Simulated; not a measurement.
# Hg5P3, PBE: a self-consistent calculation at fixed positions

Program: an electronic-structure code (development build), plane waves with its own PAW datasets. The cell is a slab in vacuum. It was generated, and needn't be a real material.

## Input

Lengths are in Å, energies in eV and positions fractional. Keys for the starting density, mixing and convergence are left out.

```yaml
crystal:
  lattice:
    - [9.682709, 0.0, 0.0]
    - [-1.522284, 5.173987, 0.0]
    - [0.0, 0.0, 17.94086988]
  atoms:
    - { symbol: Hg, position: [0.699609, 0.936485, 0.50006521] }
    - { symbol: Hg, position: [0.184393, 0.163141, 0.44445353] }
    - { symbol: Hg, position: [0.939456, 0.490753, 0.47033021] }
    - { symbol: P, position: [0.500008, 0.697841, 0.54274015] }
    - { symbol: P, position: [0.206746, 0.063972, 0.55554647] }
    - { symbol: P, position: [0.852052, 0.238309, 0.55075473] }
    - { symbol: Hg, position: [0.368578, 0.909422, 0.50152287] }
    - { symbol: Hg, position: [0.519714, 0.479689, 0.44506792] }
kpoints:
  mp_grid: { grid: [2, 4, 1], shift: [0.0, 0.5, 0.0] }
magnetization:
  spin_polarized: false
scf:
  occupations: { method: fermi_dirac }
hamiltonian:
  pseudopotentials: { kind: paw }
  xc: pbe
basis:
  ecutwfc: 420
efield:
  axis: 3
  dipole_correction: true
  amplitude: 0.289
```

## Result

- Free energy: -71320.9672 eV per cell, -8915.1209 eV per atom (its zero depends on the PAW datasets)
- Energy extrapolated to zero smearing: -71320.8558 eV per cell
- Valence electrons: 115
- k-points at the start of the run: 4
- Spin: not polarised

Electrons near each atom are the smooth valence density's integral over a sphere (radii in Å: Hg 1.40, P 1.39). The spheres may overlap, only waves up to 11 Å⁻¹ are summed, and the values aren't ionic charges.

| Atom | Electrons |
|---|---|
| Hg 1 | 19.19 |
| Hg 2 | 18.82 |
| Hg 3 | 18.84 |
| P 4 | 5.81 |
| P 5 | 5.04 |
| P 6 | 5.64 |
| Hg 7 | 19.15 |
| Hg 8 | 18.80 |

Long-wave Fourier components of the smooth valence density, as its integral over the cell times exp(-iG·r), in electrons:

| h k l | d, Å | Re | Im |
|---|---|---|---|
| 0 0 1 | 17.941 | -110 | -12.4 |
| 1 0 0 | 9.289 | -12.9 | -4.64 |
| 0 0 2 | 8.970 | 94.9 | 22.8 |
| 1 0 1 | 8.249 | 9.07 | 4.20 |
| 1 0 -1 | 8.249 | 15.7 | 3.19 |
| 1 0 2 | 6.453 | -5.15 | -1.76 |
| 1 0 -2 | 6.453 | -16.9 | -0.60 |
| 0 0 3 | 5.980 | -74.4 | -29.7 |
| 1 -1 0 | 5.185 | 2.88 | 3.64 |
| 0 1 0 | 5.174 | 7.16 | -3.64 |
| 1 0 3 | 5.028 | 1.96 | -2.19 |
| 1 0 -3 | 5.028 | 16.3 | -2.16 |
| 1 -1 1 | 4.981 | -4.86 | -12.0 |
| 1 -1 -1 | 4.981 | 2.62 | 4.10 |

This state isn't known to be the ground state.
